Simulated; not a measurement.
# Ga2Rh3Ce, r2SCAN +U: a self-consistent calculation at fixed positions

Program: an electronic-structure code (development build), plane waves with its own PAW datasets. The cell is a known structure type with other elements put in, then strained and with its atoms displaced. It was generated, and needn't be a real material.

## Input

Lengths are in Å, energies in eV and positions fractional. Keys for the starting density, mixing and convergence are left out.

```yaml
crystal:
  lattice:
    - [2.97907, 5.160595, -0.009523]
    - [-2.998148, 5.171609, -0.013282]
    - [0.002109, -0.007386, 3.395223]
  atoms:
    - { symbol: Ga, position: [0.405623, 0.267126, 0.016688] }
    - { symbol: Ga, position: [0.620495, 0.646806, 0.974702] }
    - { symbol: Rh, position: [0.57189, 0.469954, 0.51483] }
    - { symbol: Rh, position: [0.506559, 0.989277, 0.522531] }
    - { symbol: Rh, position: [0.03202, 0.461861, 0.438446] }
    - { symbol: Ce, position: [0.006586, 0.975413, 0.940692] }
kpoints:
  mp_grid: { grid: [4, 4, 5], shift: [0.0, 0.0, 0.5] }
magnetization:
  spin_polarized: false
scf:
  occupations: { method: fermi_dirac }
  lower_state_search: "off"
hamiltonian:
  pseudopotentials: { kind: paw }
  xc: r2scan
  hubbard:
    projectors: all-electron-ortho-atomic
    sites: [{ species: Ga, l: d, u_eff: 8.24 }]
basis:
  ecutwfc: 500
```

## Result

- Free energy: -33417.1435 eV per cell, -5569.5239 eV per atom (its zero depends on the PAW datasets)
- Energy extrapolated to zero smearing: -33417.0066 eV per cell
- Valence electrons: 89
- k-points at the start of the run: 42
- Spin: not polarised

Electrons near each atom are the smooth valence density's integral over a sphere (radii in Å: Ga 1.40, Rh 1.40, Ce 1.40). The spheres may overlap, only waves up to 11 Å⁻¹ are summed, and the values aren't ionic charges.

| Atom | Electrons |
|---|---|
| Ga 1 | 12.83 |
| Ga 2 | 13.43 |
| Rh 3 | 16.91 |
| Rh 4 | 16.61 |
| Rh 5 | 16.20 |
| Ce 6 | 9.25 |

Eigenvalues of the Hubbard occupation matrices (for one spin):

- Ga 1 3d: 1.00 1.00 1.00 1.00 1.00
- Ga 2 3d: 1.00 1.00 1.00 1.00 1.00

Long-wave Fourier components of the smooth valence density, as its integral over the cell times exp(-iG·r), in electrons:

| h k l | d, Å | Re | Im |
|---|---|---|---|
| 0 1 0 | 5.182 | -13.6 | -6.15 |
| 1 1 0 | 5.166 | -13.2 | -5.00 |
| 1 0 0 | 5.166 | -22.5 | 5.12 |
| 0 0 1 | 3.395 | -10.1 | 0.86 |
| 1 2 0 | 2.989 | 9.33 | 12.0 |
| 1 -1 0 | 2.989 | 7.36 | -6.92 |
| 2 1 0 | 2.979 | 11.3 | 10.6 |
| 0 1 -1 | 2.844 | 9.79 | -2.73 |
| 1 1 -1 | 2.843 | 6.27 | -2.30 |
| 1 0 -1 | 2.839 | 2.90 | 2.85 |
| 1 0 1 | 2.836 | -2.48 | -6.95 |
| 0 1 1 | 2.836 | 3.54 | 7.27 |
| 1 1 1 | 2.832 | 10.6 | 7.92 |
| 0 2 0 | 2.591 | 19.1 | 3.67 |

This state isn't known to be the ground state.
